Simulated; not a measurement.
# Co2Cu4O6, a composed functional: a self-consistent calculation at fixed positions

Program: an electronic-structure code (development build), plane waves with its own PAW datasets. The cell is disordered. It was generated, and needn't be a real material.

## Input

Lengths are in Å, energies in eV and positions fractional. Keys for the starting density, mixing and convergence are left out.

```yaml
crystal:
  lattice:
    - [3.451543, -0.751225, 0.254725]
    - [-0.119031, 6.444477, -0.296519]
    - [-0.185914, 0.053515, 5.569639]
  atoms:
    - { symbol: Co, position: [0.69913, 0.152413, 0.431193] }
    - { symbol: Co, position: [0.725976, 0.849913, 0.159735] }
    - { symbol: Cu, position: [0.267844, 0.258945, 0.152958] }
    - { symbol: Cu, position: [0.899596, 0.517368, 0.019177] }
    - { symbol: Cu, position: [0.941084, 0.846207, 0.587275] }
    - { symbol: Cu, position: [0.722215, 0.128539, 0.864445] }
    - { symbol: O, position: [0.394163, 0.689496, 0.44329] }
    - { symbol: O, position: [0.046742, 0.461676, 0.404484] }
    - { symbol: O, position: [0.430367, 0.557408, 0.818103] }
    - { symbol: O, position: [0.534429, 0.428759, 0.562692] }
    - { symbol: O, position: [0.208838, 0.195786, 0.624439] }
    - { symbol: O, position: [0.38833, 0.812469, 0.81591] }
kpoints:
  mp_grid: { grid: [5, 3, 3], shift: [0.5, 0.5, 0.0] }
magnetization:
  spin_polarized: false
scf:
  occupations: { method: fermi_dirac }
  lower_state_search: "off"
hamiltonian:
  pseudopotentials: { kind: paw }
  xc: { exchange: { rpbe: 0.84, b88: 0.16 }, correlation: pbe }
basis:
  ecutwfc: 420
```

## Result

- Free energy: -40176.9873 eV per cell, -3348.0823 eV per atom (its zero depends on the PAW datasets)
- Energy extrapolated to zero smearing: -40176.7474 eV per cell
- Valence electrons: 146
- k-points at the start of the run: 23
- Spin: not polarised

Electrons near each atom are the smooth valence density's integral over a sphere (radii in Å: Co 1.39, Cu 1.40, O 0.95). The spheres may overlap, only waves up to 11 Å⁻¹ are summed, and the values aren't ionic charges.

| Atom | Electrons |
|---|---|
| Co 1 | 16.88 |
| Co 2 | 16.40 |
| Cu 3 | 18.60 |
| Cu 4 | 18.56 |
| Cu 5 | 18.58 |
| Cu 6 | 18.71 |
| O 7 | 5.49 |
| O 8 | 5.48 |
| O 9 | 5.50 |
| O 10 | 5.43 |
| O 11 | 5.54 |
| O 12 | 5.50 |

Long-wave Fourier components of the smooth valence density, as the integral over the cell of the density times exp(-iG·r), in electrons:

| h k l | d, Å | Re | Im |
|---|---|---|---|
| 0 1 0 | 6.272 | 8.32 | -10.8 |
| 0 0 1 | 5.567 | 4.10 | -2.83 |
| 0 1 -1 | 4.222 | -5.31 | -11.3 |
| 0 1 1 | 4.107 | -19.5 | 0.35 |
| 1 0 0 | 3.442 | 5.87 | 27.7 |
| 1 -1 0 | 3.365 | 2.58 | 10.9 |
| 0 2 0 | 3.136 | -14.2 | -2.49 |
| 1 0 1 | 2.968 | -3.68 | 4.60 |
| 1 -1 1 | 2.938 | -2.53 | -7.33 |
| 1 0 -1 | 2.889 | 3.50 | 4.80 |
| 1 -1 -1 | 2.825 | -11.5 | 12.1 |
| 0 0 2 | 2.784 | 18.1 | -11.2 |
| 0 2 -1 | 2.765 | 0.94 | -15.4 |
| 1 1 0 | 2.760 | -12.6 | 28.4 |

This state isn't known to be the ground state. Spin polarisation was switched off, and a magnetic state may lie much lower.
